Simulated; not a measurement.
# Sc2Si6, a composed functional: a self-consistent calculation at fixed positions

Program: an electronic-structure code (development build), plane waves with its own PAW datasets. The cell is a known structure type with other elements put in, then strained and with its atoms displaced. It was generated, and needn't be a real material.

## Input

Lengths are in Å, energies in eV and positions fractional. Keys for the starting density, mixing and convergence are left out.

```yaml
crystal:
  lattice:
    - [2.36951, 4.453148, 0.096398]
    - [-2.387405, 4.46348, 0.036234]
    - [0.057468, 0.073143, 4.577208]
  atoms:
    - { symbol: Sc, position: [0.345936, 0.325152, 0.248933] }
    - { symbol: Sc, position: [0.677026, 0.648305, 0.775829] }
    - { symbol: Si, position: [0.883648, 0.783421, 0.223672] }
    - { symbol: Si, position: [0.094124, 0.691803, 0.742713] }
    - { symbol: Si, position: [0.30394, 0.810332, 0.265766] }
    - { symbol: Si, position: [0.152017, 0.175289, 0.750866] }
    - { symbol: Si, position: [0.839131, 0.344467, 0.223868] }
    - { symbol: Si, position: [0.672064, 0.190944, 0.75051] }
kpoints:
  mp_grid: { grid: [4, 4, 4], shift: [0.0, 0.0, 0.0] }
magnetization:
  spin_polarized: false
scf:
  occupations: { method: fermi_dirac }
  lower_state_search: "off"
hamiltonian:
  pseudopotentials: { kind: paw }
  xc: { exchange: rpw86, correlation: lda }
basis:
  ecutwfc: 420
```

## Result

- Free energy: -8317.1157 eV per cell, -1039.6395 eV per atom (its zero depends on the PAW datasets)
- Energy extrapolated to zero smearing: -8317.0625 eV per cell
- Valence electrons: 46
- k-points at the start of the run: 36
- Spin: not polarised

Electrons near each atom are the smooth valence density's integral over a sphere (radii in Å: Sc 1.40, Si 1.40). The spheres may overlap, only waves up to 11 Å⁻¹ are summed, and the values aren't ionic charges.

| Atom | Electrons |
|---|---|
| Sc 1 | 10.62 |
| Sc 2 | 10.77 |
| Si 3 | 4.33 |
| Si 4 | 4.28 |
| Si 5 | 4.10 |
| Si 6 | 4.08 |
| Si 7 | 4.15 |
| Si 8 | 4.10 |

Long-wave Fourier components of the smooth valence density, as its integral over the cell times exp(-iG·r), in electrons:

| h k l | d, Å | Re | Im |
|---|---|---|---|
| 0 0 1 | 4.574 | 1.93 | -0.02 |
| 1 1 0 | 4.457 | -5.42 | 0.25 |
| 0 1 0 | 4.204 | -7.65 | -0.30 |
| 1 0 0 | 4.188 | -4.16 | 0.82 |
| 1 1 1 | 3.243 | 9.41 | -1.17 |
| 1 0 1 | 3.147 | -10.5 | 2.37 |
| 1 1 -1 | 3.144 | -10.6 | -0.76 |
| 0 1 -1 | 3.107 | 7.98 | 1.04 |
| 0 1 1 | 3.083 | -9.51 | 0.36 |
| 1 0 -1 | 3.034 | 9.82 | 0.51 |
| 1 2 0 | 2.525 | 9.50 | 0.96 |
| 2 1 0 | 2.514 | 9.57 | -0.37 |
| 1 -1 0 | 2.378 | 9.06 | -2.21 |
| 0 0 2 | 2.287 | -12.0 | 1.31 |

This state isn't known to be the ground state.
